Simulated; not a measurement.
# Cu2Yb2Ge2, PBE: a self-consistent calculation at fixed positions

Program: an electronic-structure code (development build), plane waves with its own PAW datasets. The cell is strained, with displaced atoms. It was generated, and needn't be a real material.

## Input

Lengths are in Å, energies in eV and positions fractional. Keys for the starting density, mixing and convergence are left out.

```yaml
crystal:
  lattice:
    - [2.2042, 3.691929, 0.021902]
    - [-2.063729, 3.610828, -0.077735]
    - [0.166446, -0.05385, 7.330888]
  atoms:
    - { symbol: Cu, position: [0.295194, 0.369423, 0.715509] }
    - { symbol: Cu, position: [0.659994, 0.669793, 0.2373] }
    - { symbol: Yb, position: [0.990811, 0.004496, 0.978587] }
    - { symbol: Yb, position: [0.069362, 0.954726, 0.503732] }
    - { symbol: Ge, position: [0.377553, 0.329263, 0.297972] }
    - { symbol: Ge, position: [0.65935, 0.654948, 0.769187] }
kpoints:
  mp_grid: { grid: [5, 5, 3], shift: [0.0, 0.5, 0.0] }
magnetization:
  spin_polarized: false
scf:
  occupations: { method: fermi_dirac }
  lower_state_search: "off"
hamiltonian:
  pseudopotentials: { kind: paw }
  xc: pbe
basis:
  ecutwfc: 420
```

## Result

- Free energy: -49432.8663 eV per cell, -8238.8110 eV per atom (its zero depends on the PAW datasets)
- Energy extrapolated to zero smearing: -49432.7125 eV per cell
- Valence electrons: 114
- k-points at the start of the run: 38
- Spin: not polarised

Electrons near each atom are the smooth valence density's integral over a sphere (radii in Å: Cu 1.40, Yb 1.40, Ge 1.40). The spheres may overlap, only waves up to 11 Å⁻¹ are summed, and the values aren't ionic charges.

| Atom | Electrons |
|---|---|
| Cu 1 | 18.75 |
| Cu 2 | 18.63 |
| Yb 3 | 22.03 |
| Yb 4 | 22.17 |
| Ge 5 | 13.13 |
| Ge 6 | 13.15 |

Long-wave Fourier components of the smooth valence density, as the integral over the cell of the density times exp(-iG·r), in electrons:

| h k l | d, Å | Re | Im |
|---|---|---|---|
| 0 0 1 | 7.324 | -4.96 | 3.62 |
| 1 0 0 | 3.744 | 8.41 | -6.99 |
| 0 0 2 | 3.662 | -13.4 | 3.60 |
| 1 1 0 | 3.649 | 13.4 | -2.03 |
| 0 1 0 | 3.620 | 6.05 | 6.34 |
| 1 0 1 | 3.379 | 15.0 | 24.1 |
| 0 1 -1 | 3.308 | -4.10 | 2.94 |
| 1 0 -1 | 3.291 | -8.49 | 7.45 |
| 1 1 -1 | 3.288 | 8.69 | -5.85 |
| 1 1 1 | 3.245 | -5.81 | -3.77 |
| 0 1 1 | 3.186 | 9.94 | 0.65 |
| 1 0 2 | 2.662 | 46.7 | -5.88 |
| 0 1 -2 | 2.638 | 51.6 | -4.28 |
| 1 1 -2 | 2.606 | 47.3 | -4.80 |

This state isn't known to be the ground state.
